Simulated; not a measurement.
# Ir2Na6F8, PBE +U: a self-consistent calculation at fixed positions

Program: an electronic-structure code (development build), plane waves with its own PAW datasets. The cell is a known structure type with other elements put in, at an estimated volume. It was generated, and needn't be a real material.

## Input

Lengths are in Å, energies in eV and positions fractional. Keys for the starting density, mixing and convergence are left out.

```yaml
crystal:
  lattice:
    - [0.0, 4.892233, 3.377421]
    - [6.754934, 0.0, 3.377421]
    - [0.0, 4.892233, -3.377421]
  atoms:
    - { symbol: Ir, position: [0.8685, 0.263, 0.1315], spin: 1.0 }
    - { symbol: Ir, position: [0.1315, 0.737, 0.8685], spin: -1.0 }
    - { symbol: Na, position: [0.386, 0.228, 0.614] }
    - { symbol: Na, position: [0.614, 0.772, 0.386] }
    - { symbol: Na, position: [0.5, 0.0, 0.0] }
    - { symbol: Na, position: [0.0, 0.0, 0.5] }
    - { symbol: Na, position: [0.25, 0.5, 0.25] }
    - { symbol: Na, position: [0.75, 0.5, 0.75] }
    - { symbol: F, position: [0.75, 0.0, 0.25] }
    - { symbol: F, position: [0.25, 0.0, 0.75] }
    - { symbol: F, position: [0.0, 0.5, 0.0] }
    - { symbol: F, position: [0.5, 0.5, 0.5] }
    - { symbol: F, position: [0.0843, 0.3026, 0.3869] }
    - { symbol: F, position: [0.9157, 0.6974, 0.6131] }
    - { symbol: F, position: [0.6131, 0.3026, 0.9157] }
    - { symbol: F, position: [0.3869, 0.6974, 0.0843] }
kpoints:
  mp_grid: { grid: [4, 3, 4], shift: [0.0, 0.5, 0.0] }
magnetization:
  spin_polarized: true
scf:
  occupations: { method: gaussian, width: 0.1805 }
hamiltonian:
  pseudopotentials: { kind: paw }
  xc: pbe
  hubbard:
    sites: [{ species: Ir, l: d, u_eff: 2.27 }]
    projectors: all-electron-ortho-atomic
basis:
  ecutwfc: 420
```

## Result

- Free energy: -39258.1960 eV per cell, -2453.6373 eV per atom (its zero depends on the PAW datasets)
- Energy extrapolated to zero smearing: -39258.1902 eV per cell
- Valence electrons: 144
- k-points at the start of the run: 17
- Spin: collinear
- Total spin moment of the cell: about 0.0 μB

Electrons near each atom are the smooth valence density's integral over a sphere (radii in Å: Ir 1.40, Na 1.40, F 0.96). The spheres may overlap, only waves up to 11 Å⁻¹ are summed, and the values aren't ionic charges. The spin moments are the program's own, from other spheres that don't overlap.

| Atom | Electrons | Spin moment, μB |
|---|---|---|
| Ir 1 | 15.57 | 1.36 |
| Ir 2 | 15.57 | -1.36 |
| Na 3 | 8.31 | 0.00 |
| Na 4 | 8.31 | 0.00 |
| Na 5 | 8.20 | 0.00 |
| Na 6 | 8.20 | 0.00 |
| Na 7 | 8.63 | 0.00 |
| Na 8 | 8.63 | 0.00 |
| F 9 | 6.68 | 0.00 |
| F 10 | 6.68 | 0.00 |
| F 11 | 6.68 | 0.00 |
| F 12 | 6.68 | 0.00 |
| F 13 | 6.69 | 0.01 |
| F 14 | 6.69 | -0.01 |
| F 15 | 6.69 | 0.01 |
| F 16 | 6.69 | -0.01 |

Long-wave Fourier components of the smooth valence density, as its integral over the cell times exp(-iG·r), in electrons:

| h k l | d, Å | Re | Im |
|---|---|---|---|
| 0 1 0 | 6.755 | -9.20 | 0.00 |
| 0 0 1 | 5.141 | 8.60 | 0.00 |
| 0 1 -1 | 5.141 | 8.60 | 0.00 |
| 1 0 0 | 5.141 | 8.60 | 0.00 |
| 1 1 0 | 5.141 | 8.60 | 0.00 |
| 1 0 1 | 4.892 | 12.3 | 0.00 |
| 1 1 1 | 3.962 | 8.12 | 0.00 |
| 1 -1 1 | 3.962 | 8.12 | 0.00 |
| 0 1 1 | 3.499 | -12.2 | 0.00 |
| 0 2 -1 | 3.499 | -12.2 | 0.00 |
| 1 2 0 | 3.499 | -12.2 | 0.00 |
| 1 -1 0 | 3.499 | -12.2 | 0.00 |
| 0 2 0 | 3.377 | -2.58 | 0.00 |
| 1 1 -1 | 3.377 | 8.21 | 0.00 |

This state isn't known to be the ground state.
